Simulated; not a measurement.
# Mo2Ta2N2, a composed functional: a self-consistent calculation at fixed positions

Program: an electronic-structure code (development build), plane waves with its own PAW datasets. The cell is strained, with displaced atoms. It was generated, and needn't be a real material.

## Input

Lengths are in Å, energies in eV and positions fractional. Keys for the starting density, mixing and convergence are left out.

```yaml
crystal:
  lattice:
    - [3.137641, -0.039671, -0.068303]
    - [-0.039671, 3.087068, 0.026257]
    - [-0.172918, 0.066474, 7.904429]
  atoms:
    - { symbol: Mo, position: [0.009622, 0.498567, 0.89535] }
    - { symbol: Mo, position: [0.508844, 0.005236, 0.105628] }
    - { symbol: Ta, position: [0.037586, 0.506484, 0.339712] }
    - { symbol: Ta, position: [0.505057, 0.00182, 0.659234] }
    - { symbol: "N", position: [0.001691, 0.482692, 0.626683] }
    - { symbol: "N", position: [0.511531, 0.022788, 0.378382] }
kpoints:
  mp_grid: { grid: [6, 6, 3], shift: [0.0, 0.5, 0.5] }
magnetization:
  spin_polarized: false
scf:
  occupations: { method: fermi_dirac }
  lower_state_search: "off"
hamiltonian:
  pseudopotentials: { kind: paw }
  xc:
    exchange: { pbe: { weight: 1.0, kappa: 1.086, mu: 0.1998 } }
    correlation: pbesol
basis:
  ecutwfc: 420
```

## Result

- Free energy: -30528.4826 eV per cell, -5088.0804 eV per atom (its zero depends on the PAW datasets)
- Energy extrapolated to zero smearing: -30528.4499 eV per cell
- Valence electrons: 64
- k-points at the start of the run: 54
- Spin: not polarised

Electrons near each atom are the smooth valence density's integral over a sphere (radii in Å: Mo 1.40, Ta 1.40, N 1.02). The spheres may overlap, only waves up to 11 Å⁻¹ are summed, and the values aren't ionic charges.

| Atom | Electrons |
|---|---|
| Mo 1 | 12.88 |
| Mo 2 | 12.87 |
| Ta 3 | 11.47 |
| Ta 4 | 11.48 |
| N 5 | 5.09 |
| N 6 | 5.10 |

Long-wave Fourier components of the smooth valence density, as its integral over the cell times exp(-iG·r), in electrons:

| h k l | d, Å | Re | Im |
|---|---|---|---|
| 0 0 1 | 7.898 | 1.04 | 0.00 |
| 0 0 2 | 3.949 | -2.33 | -0.08 |
| 1 0 0 | 3.135 | -0.19 | -1.22 |
| 0 1 0 | 3.086 | -0.01 | -1.02 |
| 1 0 -1 | 2.958 | 0.97 | -2.72 |
| 0 1 1 | 2.890 | -0.03 | -2.77 |
| 1 0 1 | 2.871 | -0.49 | 3.68 |
| 0 1 -1 | 2.859 | -0.23 | 3.29 |
| 0 0 3 | 2.633 | 9.61 | -0.04 |
| 1 0 -2 | 2.509 | -1.83 | -15.0 |
| 0 1 2 | 2.451 | -0.11 | -15.2 |
| 0 1 -2 | 2.413 | 0.44 | 14.5 |
| 1 0 2 | 2.405 | 1.49 | 14.8 |
| 1 -1 0 | 2.227 | -23.7 | 1.52 |

This state isn't known to be the ground state.
